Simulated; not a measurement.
# Al2F6, HSE06: a self-consistent calculation at fixed positions

Program: an electronic-structure code (development build), plane waves with its own PAW datasets. The cell matches entry 1000467 of the Crystallography Open Database, at 0.975 times its volume per atom.

## Input

Lengths are in Å, energies in eV and positions fractional. Keys for the starting density, mixing and convergence are left out.

```yaml
crystal:
  lattice:
    - [4.888446, 0.0, 0.0]
    - [-2.444223, 4.23352, 0.0]
    - [-2.444223, 1.41117, 4.113344]
  atoms:
    - { symbol: Al, position: [0.0, 0.0, 0.0] }
    - { symbol: Al, position: [0.5, 0.5, 0.5] }
    - { symbol: F, position: [0.6775, 0.75, 0.75] }
    - { symbol: F, position: [0.25, 0.1775, 0.75] }
    - { symbol: F, position: [0.8225, 0.3225, 0.75] }
    - { symbol: F, position: [0.3225, 0.25, 0.25] }
    - { symbol: F, position: [0.75, 0.8225, 0.25] }
    - { symbol: F, position: [0.1775, 0.6775, 0.25] }
kpoints:
  mp_grid: { grid: [3, 3, 3], shift: [0, 0, 0] }
magnetization:
  spin_polarized: false
scf:
  occupations: { method: fermi_dirac }
hamiltonian:
  pseudopotentials: { kind: paw }
  xc: hse06
basis:
  ecutwfc: 420
```

## Result

The hybrid ran on the mesh above. Its free energy and density were then corrected to a 5×5×5 mesh, by adding the change that a PBE run showed between the two meshes.

- Free energy: -5937.0054 eV per cell, -742.1257 eV per atom (its zero depends on the PAW datasets)
- Valence electrons: 48
- k-points at the start of the run: 6
- Spin: not polarised

Electrons near each atom are the smooth valence density's integral over a sphere (radii in Å: Al 1.40, F 0.96). The spheres may overlap, only waves up to 11 Å⁻¹ are summed, and the values aren't ionic charges.

| Atom | Electrons |
|---|---|
| Al 1 | 5.03 |
| Al 2 | 5.03 |
| F 3 | 6.88 |
| F 4 | 6.88 |
| F 5 | 6.88 |
| F 6 | 6.88 |
| F 7 | 6.88 |
| F 8 | 6.88 |

Long-wave Fourier components of the smooth valence density, as its integral over the cell times exp(-iG·r), in electrons:

| h k l | d, Å | Re | Im |
|---|---|---|---|
| 0 1 1 | 3.491 | 10.7 | 0.00 |
| 1 0 -1 | 3.491 | 10.7 | 0.00 |
| 1 -1 0 | 3.491 | 10.7 | 0.00 |
| 0 1 -1 | 2.493 | -7.65 | 0.00 |
| 1 0 1 | 2.493 | -7.65 | 0.00 |
| 1 -1 -2 | 2.493 | -7.65 | 0.00 |
| 1 1 0 | 2.444 | -11.3 | 0.00 |
| 1 -2 -1 | 2.444 | -11.3 | 0.00 |
| 2 -1 -1 | 2.444 | -11.3 | 0.00 |
| 1 1 -1 | 2.101 | -14.2 | 0.00 |
| 1 1 1 | 2.101 | 14.2 | 0.00 |
| 1 -2 0 | 2.101 | 14.2 | 0.00 |
| 1 -2 -2 | 2.101 | -14.2 | 0.00 |
| 2 -1 0 | 2.101 | -14.2 | 0.00 |

This state isn't known to be the ground state.
